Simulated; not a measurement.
# GeMn3, PBE: a self-consistent calculation at fixed positions

Program: an electronic-structure code (development build), plane waves with its own PAW datasets. The cell is strained, with displaced atoms. It was generated, and needn't be a real material.

## Input

Lengths are in Å, energies in eV and positions fractional. Keys for the starting density, mixing and convergence are left out.

```yaml
crystal:
  lattice:
    - [3.810532, -0.001122, -0.005617]
    - [-0.001122, 3.809756, -0.002332]
    - [-0.005617, -0.002332, 3.808529]
  atoms:
    - { symbol: Ge, position: [0.977735, 0.001933, 0.955652] }
    - { symbol: Mn, position: [0.964785, 0.484452, 0.504923] }
    - { symbol: Mn, position: [0.522768, 0.059086, 0.53391] }
    - { symbol: Mn, position: [0.531629, 0.523071, 0.977386] }
kpoints:
  mp_grid: { grid: [5, 5, 5], shift: [0.5, 0.5, 0.0] }
magnetization:
  spin_polarized: false
scf:
  occupations: { method: fermi_dirac }
  lower_state_search: "off"
hamiltonian:
  pseudopotentials: { kind: paw }
  xc: pbe
basis:
  ecutwfc: 420
```

## Result

- Free energy: -15989.8911 eV per cell, -3997.4728 eV per atom (its zero depends on the PAW datasets)
- Energy extrapolated to zero smearing: -15989.7376 eV per cell
- Valence electrons: 59
- k-points at the start of the run: 63
- Spin: not polarised

Electrons near each atom are the smooth valence density's integral over a sphere (radii in Å: Ge 1.40, Mn 1.40). The spheres may overlap, only waves up to 11 Å⁻¹ are summed, and the values aren't ionic charges.

| Atom | Electrons |
|---|---|
| Ge 1 | 13.22 |
| Mn 2 | 14.68 |
| Mn 3 | 14.70 |
| Mn 4 | 14.64 |

Long-wave Fourier components of the smooth valence density, as the integral over the cell of the density times exp(-iG·r), in electrons:

| h k l | d, Å | Re | Im |
|---|---|---|---|
| 1 0 0 | 3.811 | -1.00 | 8.19 |
| 0 1 0 | 3.810 | -1.58 | -3.88 |
| 0 0 1 | 3.808 | -1.22 | 7.58 |
| 1 0 -1 | 2.698 | 0.18 | 0.26 |
| 0 1 -1 | 2.695 | -0.54 | 2.95 |
| 1 -1 0 | 2.695 | -0.39 | -2.56 |
| 1 1 0 | 2.693 | 0.51 | -0.41 |
| 0 1 1 | 2.692 | 0.69 | 8.46 |
| 1 0 1 | 2.690 | -1.82 | -1.02 |
| 1 1 -1 | 2.202 | 30.4 | -4.60 |
| 1 -1 -1 | 2.201 | 31.3 | 2.15 |
| 1 -1 1 | 2.199 | 31.5 | 4.80 |
| 1 1 1 | 2.196 | 29.0 | -1.67 |
| 2 0 0 | 1.905 | 26.3 | 0.24 |

This state isn't known to be the ground state. Spin polarisation was switched off, and a magnetic state may lie much lower.
